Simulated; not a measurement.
# LiSe, r2SCAN: a self-consistent calculation at fixed positions

Program: an electronic-structure code (development build), plane waves with its own PAW datasets. The cell is a crystal's, with a point defect. It was generated, and needn't be a real material.

## Input

Lengths are in Å, energies in eV and positions fractional. Keys for the starting density, mixing and convergence are left out.

```yaml
crystal:
  lattice:
    - [-0.026026, 2.982911, 3.030494]
    - [3.113925, -0.010644, 3.015111]
    - [3.09013, 2.943733, 0.013152]
  atoms:
    - { symbol: Li, position: [0.719472, 0.767218, 0.731244] }
    - { symbol: Se, position: [0.056686, 0.995705, 0.988662] }
kpoints:
  mp_grid: { grid: [5, 5, 5], shift: [0.0, 0.5, 0.0] }
magnetization:
  spin_polarized: false
scf:
  occupations: { method: fermi_dirac }
  lower_state_search: "off"
hamiltonian:
  pseudopotentials: { kind: paw }
  xc: r2scan
basis:
  ecutwfc: 500
```

## Result

- Free energy: -5684.0442 eV per cell, -2842.0221 eV per atom (its zero depends on the PAW datasets)
- Energy extrapolated to zero smearing: -5683.9949 eV per cell
- Valence electrons: 19
- k-points at the start of the run: 63
- Spin: not polarised

Electrons near each atom are the smooth valence density's integral over a sphere (radii in Å: Li 1.40, Se 1.40). The spheres may overlap, only waves up to 11 Å⁻¹ are summed, and the values aren't ionic charges.

| Atom | Electrons |
|---|---|
| Li 1 | 2.68 |
| Se 2 | 14.81 |

Long-wave Fourier components of the smooth valence density, as its integral over the cell times exp(-iG·r), in electrons:

| h k l | d, Å | Re | Im |
|---|---|---|---|
| 1 0 0 | 3.532 | 10.8 | -2.26 |
| 0 1 0 | 3.507 | 12.1 | 2.26 |
| 1 1 1 | 3.492 | 11.9 | -4.95 |
| 0 0 1 | 3.471 | 11.6 | 2.76 |
| 0 1 1 | 3.115 | 9.19 | 1.08 |
| 1 1 0 | 3.016 | 8.48 | -3.68 |
| 1 0 1 | 2.968 | 8.62 | -3.61 |
| 1 0 -1 | 2.167 | 9.06 | -3.31 |
| 1 -1 0 | 2.167 | 9.18 | -2.65 |
| 1 2 1 | 2.166 | 9.79 | -1.78 |
| 1 1 2 | 2.131 | 9.64 | -1.05 |
| 2 1 1 | 2.126 | 8.14 | -4.14 |
| 0 1 -1 | 2.106 | 9.69 | -0.71 |
| 1 -1 -1 | 1.875 | 6.68 | -4.53 |

This state isn't known to be the ground state.
